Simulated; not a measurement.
# Ge2Zn2S8Li4, r2SCAN: a self-consistent calculation at fixed positions

Program: an electronic-structure code (development build), plane waves with its own PAW datasets. The cell is disordered. It was generated, and needn't be a real material.

## Input

Lengths are in Å, energies in eV and positions fractional. Keys for the starting density, mixing and convergence are left out.

```yaml
crystal:
  lattice:
    - [7.196959, -0.967265, 0.160128]
    - [1.306413, 6.446968, -0.566493]
    - [-0.271775, 0.648124, 6.892839]
  atoms:
    - { symbol: Ge, position: [0.411035, 0.598603, 0.792323] }
    - { symbol: Ge, position: [0.607798, 0.33702, 0.538459] }
    - { symbol: Zn, position: [0.201762, 0.185062, 0.003093] }
    - { symbol: Zn, position: [0.096898, 0.645387, 0.027873] }
    - { symbol: S, position: [0.915496, 0.257566, 0.749613] }
    - { symbol: S, position: [0.082944, 0.252337, 0.368408] }
    - { symbol: S, position: [0.900679, 0.884061, 0.370211] }
    - { symbol: S, position: [0.253634, 0.78572, 0.365722] }
    - { symbol: S, position: [0.739274, 0.699365, 0.649028] }
    - { symbol: S, position: [0.080782, 0.560385, 0.604458] }
    - { symbol: S, position: [0.546929, 0.987461, 0.341888] }
    - { symbol: S, position: [0.137262, 0.935654, 0.695486] }
    - { symbol: Li, position: [0.706119, 0.738085, 0.050474] }
    - { symbol: Li, position: [0.504096, 0.017, 0.779771] }
    - { symbol: Li, position: [0.781078, 0.199426, 0.116391] }
    - { symbol: Li, position: [0.44096, 0.460436, 0.185475] }
kpoints:
  mp_grid: { grid: [3, 3, 3], shift: [0.5, 0.0, 0.5] }
magnetization:
  spin_polarized: false
scf:
  occupations: { method: fermi_dirac, width: 0.0312 }
  lower_state_search: "off"
hamiltonian:
  pseudopotentials: { kind: paw }
  xc: r2scan
basis:
  ecutwfc: 500
```

## Result

- Free energy: -23320.1452 eV per cell, -1457.5091 eV per atom (its zero depends on the PAW datasets)
- Energy extrapolated to zero smearing: -23320.1316 eV per cell
- Valence electrons: 112
- k-points at the start of the run: 14
- Spin: not polarised

Electrons near each atom are the smooth valence density's integral over a sphere (radii in Å: Ge 1.40, Zn 1.40, S 1.32, Li 1.40). The spheres may overlap, only waves up to 11 Å⁻¹ are summed, and the values aren't ionic charges.

| Atom | Electrons |
|---|---|
| Ge 1 | 12.62 |
| Ge 2 | 12.56 |
| Zn 3 | 10.91 |
| Zn 4 | 10.86 |
| S 5 | 5.12 |
| S 6 | 5.02 |
| S 7 | 5.04 |
| S 8 | 5.08 |
| S 9 | 5.12 |
| S 10 | 5.03 |
| S 11 | 5.10 |
| S 12 | 5.06 |
| Li 13 | 2.43 |
| Li 14 | 2.41 |
| Li 15 | 2.42 |
| Li 16 | 2.45 |

Long-wave Fourier components of the smooth valence density, as the integral over the cell of the density times exp(-iG·r), in electrons:

| h k l | d, Å | Re | Im |
|---|---|---|---|
| 1 0 0 | 7.245 | 1.94 | -13.5 |
| 0 0 1 | 6.926 | -3.51 | 12.5 |
| 0 1 0 | 6.589 | -10.6 | 1.57 |
| 1 0 -1 | 5.081 | 8.68 | -12.0 |
| 1 1 0 | 5.038 | 12.2 | 4.17 |
| 1 0 1 | 4.935 | 10.9 | -26.1 |
| 0 1 1 | 4.774 | -4.61 | -8.32 |
| 0 1 -1 | 4.773 | 1.91 | 16.8 |
| 1 -1 0 | 4.726 | 0.78 | -0.10 |
| 1 1 -1 | 4.114 | -18.6 | -12.6 |
| 1 1 1 | 4.035 | -4.99 | 9.49 |
| 1 -1 -1 | 3.939 | 7.92 | 6.56 |
| 1 -1 1 | 3.869 | 1.79 | 13.0 |
| 2 0 0 | 3.623 | 4.12 | -18.5 |

This state isn't known to be the ground state.
